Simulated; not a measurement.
# Gd3Ag3Ge3, a composed functional: a self-consistent calculation at fixed positions

Program: an electronic-structure code (development build), plane waves with its own PAW datasets. The cell is strained, with displaced atoms. It was generated, and needn't be a real material.

## Input

Lengths are in Å, energies in eV and positions fractional. Keys for the starting density, mixing and convergence are left out.

```yaml
crystal:
  lattice:
    - [7.169918, -0.087317, 0.035138]
    - [-3.660578, 6.37486, -0.117653]
    - [0.020763, -0.06829, 4.22169]
  atoms:
    - { symbol: Gd, position: [0.452974, 0.014365, 0.003877] }
    - { symbol: Gd, position: [0.579521, 0.606385, 0.052259] }
    - { symbol: Gd, position: [0.993158, 0.432826, 0.975977] }
    - { symbol: Ag, position: [0.707076, 0.984701, 0.452192] }
    - { symbol: Ag, position: [0.292633, 0.234902, 0.530376] }
    - { symbol: Ag, position: [0.019989, 0.752959, 0.566244] }
    - { symbol: Ge, position: [0.6862, 0.324035, 0.534609] }
    - { symbol: Ge, position: [0.333288, 0.701142, 0.501656] }
    - { symbol: Ge, position: [0.996458, 0.989001, 0.014148] }
kpoints:
  mp_grid: { grid: [3, 3, 4], shift: [0.0, 0.0, 0.5] }
magnetization:
  spin_polarized: false
scf:
  occupations: { method: fermi_dirac }
  lower_state_search: "off"
hamiltonian:
  pseudopotentials: { kind: paw }
  xc: { exchange: slater, correlation: lyp }
basis:
  ecutwfc: 420
```

## Result

- Free energy: -61865.5975 eV per cell, -6873.9553 eV per atom (its zero depends on the PAW datasets)
- Energy extrapolated to zero smearing: -61864.3143 eV per cell
- Valence electrons: 153
- k-points at the start of the run: 18
- Spin: not polarised

Electrons near each atom are the smooth valence density's integral over a sphere (radii in Å: Gd 1.40, Ag 1.40, Ge 1.40). The spheres may overlap, only waves up to 11 Å⁻¹ are summed, and the values aren't ionic charges.

| Atom | Electrons |
|---|---|
| Gd 1 | 15.96 |
| Gd 2 | 15.85 |
| Gd 3 | 15.91 |
| Ag 4 | 18.30 |
| Ag 5 | 18.08 |
| Ag 6 | 18.20 |
| Ge 7 | 13.18 |
| Ge 8 | 13.23 |
| Ge 9 | 12.87 |

Long-wave Fourier components of the smooth valence density, as its integral over the cell times exp(-iG·r), in electrons:

| h k l | d, Å | Re | Im |
|---|---|---|---|
| 0 1 0 | 6.327 | 11.3 | 5.22 |
| 1 -1 0 | 6.302 | -6.44 | -4.65 |
| 1 0 0 | 6.174 | -3.69 | 2.37 |
| 0 0 1 | 4.220 | -15.7 | 3.53 |
| 1 -2 0 | 3.674 | 11.5 | 5.60 |
| 1 1 0 | 3.598 | -3.13 | 8.66 |
| 2 -1 0 | 3.584 | -6.39 | -16.9 |
| 0 1 -1 | 3.563 | -6.76 | 5.31 |
| 1 -1 1 | 3.546 | 16.5 | 0.65 |
| 1 0 -1 | 3.496 | -2.10 | -5.22 |
| 1 0 1 | 3.472 | 11.7 | 13.8 |
| 1 -1 -1 | 3.468 | -7.76 | 10.8 |
| 0 1 1 | 3.460 | -1.65 | -4.05 |
| 0 2 0 | 3.164 | 3.15 | -0.25 |

This state isn't known to be the ground state.
